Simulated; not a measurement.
# TiIr4O8, r2SCAN: a self-consistent calculation at fixed positions

Program: an electronic-structure code (development build), plane waves with its own PAW datasets. The cell is a known structure type with other elements put in, then strained and with its atoms displaced. It was generated, and needn't be a real material.

## Input

Lengths are in Å, energies in eV and positions fractional. Keys for the starting density, mixing and convergence are left out.

```yaml
crystal:
  lattice:
    - [-0.006862, -0.022579, 3.055267]
    - [4.81567, -4.891953, 1.552708]
    - [4.649003, 4.718424, -1.574602]
  atoms:
    - { symbol: Ti, position: [0.529516, 0.999941, 0.006275] }
    - { symbol: Ir, position: [0.15787, 0.193421, 0.524524] }
    - { symbol: Ir, position: [0.334361, 0.492062, 0.189225] }
    - { symbol: Ir, position: [0.822699, 0.805916, 0.477459] }
    - { symbol: Ir, position: [0.6505, 0.517553, 0.82972] }
    - { symbol: O, position: [0.531449, 0.285034, 0.392698] }
    - { symbol: O, position: [0.867861, 0.61949, 0.291928] }
    - { symbol: O, position: [0.464745, 0.705501, 0.613201] }
    - { symbol: O, position: [0.160784, 0.387786, 0.716274] }
    - { symbol: O, position: [0.777857, 0.055475, 0.639553] }
    - { symbol: O, position: [0.823863, 0.366212, 0.055225] }
    - { symbol: O, position: [0.236895, 0.940448, 0.34347] }
    - { symbol: O, position: [0.15359, 0.649488, 0.942774] }
kpoints:
  mp_grid: { grid: [6, 3, 3], shift: [0.0, 0.0, 0.0] }
magnetization:
  spin_polarized: false
scf:
  occupations: { method: tetrahedron }
  lower_state_search: "off"
hamiltonian:
  pseudopotentials: { kind: paw }
  xc: r2scan
basis:
  ecutwfc: 500
```

## Result

- Free energy: -54831.6801 eV per cell, -4217.8215 eV per atom (its zero depends on the PAW datasets)
- Valence electrons: 128
- k-points at the start of the run: 28
- Spin: not polarised

Electrons near each atom are the smooth valence density's integral over a sphere (radii in Å: Ti 1.40, Ir 1.40, O 0.95). The spheres may overlap, only waves up to 11 Å⁻¹ are summed, and the values aren't ionic charges.

| Atom | Electrons |
|---|---|
| Ti 1 | 10.30 |
| Ir 2 | 17.33 |
| Ir 3 | 17.30 |
| Ir 4 | 17.41 |
| Ir 5 | 17.49 |
| O 6 | 5.98 |
| O 7 | 6.13 |
| O 8 | 5.95 |
| O 9 | 6.00 |
| O 10 | 5.87 |
| O 11 | 5.97 |
| O 12 | 5.83 |
| O 13 | 5.93 |

Long-wave Fourier components of the smooth valence density, as its integral over the cell times exp(-iG·r), in electrons:

| h k l | d, Å | Re | Im |
|---|---|---|---|
| 0 1 0 | 6.858 | -16.9 | 1.52 |
| 0 0 1 | 6.612 | -13.9 | -1.03 |
| 0 1 -1 | 4.791 | -21.7 | 0.96 |
| 0 1 1 | 4.730 | -17.2 | 0.57 |
| 0 2 0 | 3.429 | 10.8 | -1.53 |
| 0 0 2 | 3.306 | 12.6 | 0.89 |
| 0 2 -1 | 3.060 | 24.2 | 1.29 |
| 0 2 1 | 3.028 | 37.2 | -0.72 |
| 0 1 -2 | 2.993 | 33.2 | 1.57 |
| 0 1 2 | 2.963 | 16.5 | -2.84 |
| 1 1 -1 | 2.923 | -3.08 | -0.16 |
| 1 0 -1 | 2.911 | -3.34 | 1.43 |
| 1 1 0 | 2.903 | -7.37 | 1.68 |
| 1 0 0 | 2.898 | -5.47 | 1.01 |

This state isn't known to be the ground state.
